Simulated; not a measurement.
# Ge6Al6P3, r2SCAN: a self-consistent calculation at fixed positions

Program: an electronic-structure code (development build), plane waves with its own PAW datasets. The cell is a slab in vacuum. It was generated, and needn't be a real material.

## Input

Lengths are in Å, energies in eV and positions fractional. Keys for the starting density, mixing and convergence are left out.

```yaml
crystal:
  lattice:
    - [6.227936, 0.0, 0.0]
    - [-0.016961, 3.954223, 0.0]
    - [0.0, 0.0, 26.33101332]
  atoms:
    - { symbol: Ge, position: [0.297813, 0.687878, 0.40897289] }
    - { symbol: Ge, position: [0.305624, 0.15141, 0.53790497] }
    - { symbol: Ge, position: [0.326685, 0.615488, 0.67718675] }
    - { symbol: Ge, position: [0.718558, 0.71298, 0.32281325] }
    - { symbol: Ge, position: [0.722824, 0.284334, 0.46554692] }
    - { symbol: Ge, position: [0.72185, 0.619652, 0.59639862] }
    - { symbol: Al, position: [0.657915, 0.735633, 0.41705924] }
    - { symbol: Al, position: [0.716902, 0.212475, 0.53709058] }
    - { symbol: Al, position: [0.692773, 0.704709, 0.66483611] }
    - { symbol: Al, position: [0.380227, 0.678303, 0.32414258] }
    - { symbol: Al, position: [0.349476, 0.167843, 0.45913495] }
    - { symbol: Al, position: [0.367426, 0.688504, 0.58181702] }
    - { symbol: P, position: [0.997933, 0.268525, 0.36622028] }
    - { symbol: P, position: [0.012418, 0.59418, 0.48886268] }
    - { symbol: P, position: [0.034316, 0.071923, 0.63023133] }
kpoints:
  mp_grid: { grid: [3, 5, 1], shift: [0.5, 0.5, 0.0] }
magnetization:
  spin_polarized: false
scf:
  occupations: { method: gaussian, width: 0.15 }
  lower_state_search: "off"
hamiltonian:
  pseudopotentials: { kind: paw }
  xc: r2scan
efield:
  axis: 3
  dipole_correction: true
  amplitude: 0.066
basis:
  ecutwfc: 500
```

## Result

- Free energy: -31317.9330 eV per cell, -2087.8622 eV per atom (its zero depends on the PAW datasets)
- Energy extrapolated to zero smearing: -31317.8791 eV per cell
- Valence electrons: 117
- k-points at the start of the run: 8
- Spin: not polarised

Electrons near each atom are the smooth valence density's integral over a sphere (radii in Å: Ge 1.40, Al 1.40, P 1.39). The spheres may overlap, only waves up to 11 Å⁻¹ are summed, and the values aren't ionic charges.

| Atom | Electrons |
|---|---|
| Ge 1 | 13.40 |
| Ge 2 | 13.51 |
| Ge 3 | 12.77 |
| Ge 4 | 12.96 |
| Ge 5 | 13.87 |
| Ge 6 | 13.68 |
| Al 7 | 2.48 |
| Al 8 | 2.90 |
| Al 9 | 2.80 |
| Al 10 | 2.23 |
| Al 11 | 2.71 |
| Al 12 | 2.54 |
| P 13 | 4.06 |
| P 14 | 4.41 |
| P 15 | 4.09 |

Long-wave Fourier components of the smooth valence density, as its integral over the cell times exp(-iG·r), in electrons:

| h k l | d, Å | Re | Im |
|---|---|---|---|
| 0 0 1 | 26.331 | -87.7 | 0.07 |
| 0 0 2 | 13.165 | 26.9 | -0.30 |
| 0 0 3 | 8.777 | 14.4 | 0.13 |
| 0 0 4 | 6.583 | -14.4 | 1.08 |
| 1 0 0 | 6.228 | -15.4 | 2.14 |
| 1 0 1 | 6.061 | 22.1 | -3.70 |
| 1 0 -1 | 6.061 | -1.01 | 1.23 |
| 1 0 2 | 5.630 | -7.23 | 1.76 |
| 1 0 -2 | 5.630 | 4.41 | -2.85 |
| 0 0 5 | 5.266 | -4.47 | -2.82 |
| 1 0 3 | 5.079 | -14.3 | 1.48 |
| 1 0 -3 | 5.079 | 8.89 | 1.29 |
| 1 0 4 | 4.524 | 17.5 | -2.09 |
| 1 0 -4 | 4.524 | -17.6 | 1.25 |

This state isn't known to be the ground state.
